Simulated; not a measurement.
# Sr2O3Pr, r2SCAN +U: a self-consistent calculation at fixed positions

Program: an electronic-structure code (development build), plane waves with its own PAW datasets. The cell is a known structure type with other elements put in, then strained and with its atoms displaced. It was generated, and needn't be a real material.

## Input

Lengths are in Å, energies in eV and positions fractional. Keys for the starting density, mixing and convergence are left out.

```yaml
crystal:
  lattice:
    - [-0.004159, 5.245962, -0.019124]
    - [5.637051, -2.627452, 0.022205]
    - [-0.00923, 0.015007, -4.109791]
  atoms:
    - { symbol: Sr, position: [0.650181, 0.289847, 0.544126] }
    - { symbol: Sr, position: [0.344335, 0.654695, 0.557763] }
    - { symbol: O, position: [0.484114, 0.044827, 0.974482] }
    - { symbol: O, position: [0.876178, 0.686182, 0.446139] }
    - { symbol: O, position: [0.133036, 0.303645, 0.539644] }
    - { symbol: Pr, position: [0.971683, 0.008399, 0.964382], spin: 2.0 }
kpoints:
  mp_grid: { grid: [4, 3, 5], shift: [0.5, 0.0, 0.5] }
magnetization:
  spin_polarized: true
scf:
  occupations: { method: fermi_dirac, width: 0.0261 }
hamiltonian:
  pseudopotentials: { kind: paw }
  xc: r2scan
  hubbard:
    projectors: all-electron-ortho-atomic
    sites: [{ species: Pr, l: f, u_eff: 4.22 }]
basis:
  ecutwfc: 500
```

## Result

- Free energy: -15771.4927 eV per cell, -2628.5821 eV per atom (its zero depends on the PAW datasets)
- Energy extrapolated to zero smearing: -15771.4906 eV per cell
- Valence electrons: 51
- k-points at the start of the run: 30
- Spin: collinear
- Total spin moment of the cell: about 2.9 μB

Electrons near each atom are the smooth valence density's integral over a sphere (radii in Å: Sr 1.40, O 0.95, Pr 1.40). The spheres may overlap, only waves up to 11 Å⁻¹ are summed, and the values aren't ionic charges. The spin moments are the program's own, from other spheres that don't overlap.

| Atom | Electrons | Spin moment, μB |
|---|---|---|
| Sr 1 | 8.26 | 0.01 |
| Sr 2 | 8.39 | 0.02 |
| O 3 | 5.64 | -0.01 |
| O 4 | 5.62 | -0.01 |
| O 5 | 5.76 | -0.03 |
| Pr 6 | 10.40 | 2.31 |

Eigenvalues of the Hubbard occupation matrices (spin up; spin down):

- Pr 6 4f: 0.00 0.00 0.01 0.01 0.44 0.99 1.00; 0.00 0.00 0.00 0.00 0.01 0.01 0.01

Long-wave Fourier components of the smooth valence density, as its integral over the cell times exp(-iG·r), in electrons:

| h k l | d, Å | Re | Im |
|---|---|---|---|
| 0 1 0 | 5.635 | 4.95 | -3.30 |
| 1 -1 0 | 4.759 | 1.17 | 0.73 |
| 1 0 0 | 4.753 | 2.91 | 0.65 |
| 0 0 1 | 4.110 | -9.16 | 6.11 |
| 0 1 -1 | 3.328 | 15.6 | -1.72 |
| 0 1 1 | 3.313 | 21.2 | 0.44 |
| 1 -1 1 | 3.123 | -0.84 | -1.80 |
| 1 0 1 | 3.116 | 2.32 | -0.73 |
| 1 0 -1 | 3.102 | -2.03 | 2.35 |
| 1 -1 -1 | 3.097 | 5.34 | 0.06 |
| 1 -2 0 | 3.057 | 1.63 | -3.45 |
| 1 1 0 | 3.052 | 1.81 | 3.32 |
| 0 2 0 | 2.817 | -3.03 | -5.26 |
| 2 -1 0 | 2.623 | 23.7 | 2.02 |

This state isn't known to be the ground state. An open f shell has many self-consistent states, and a run often ends in a higher one.
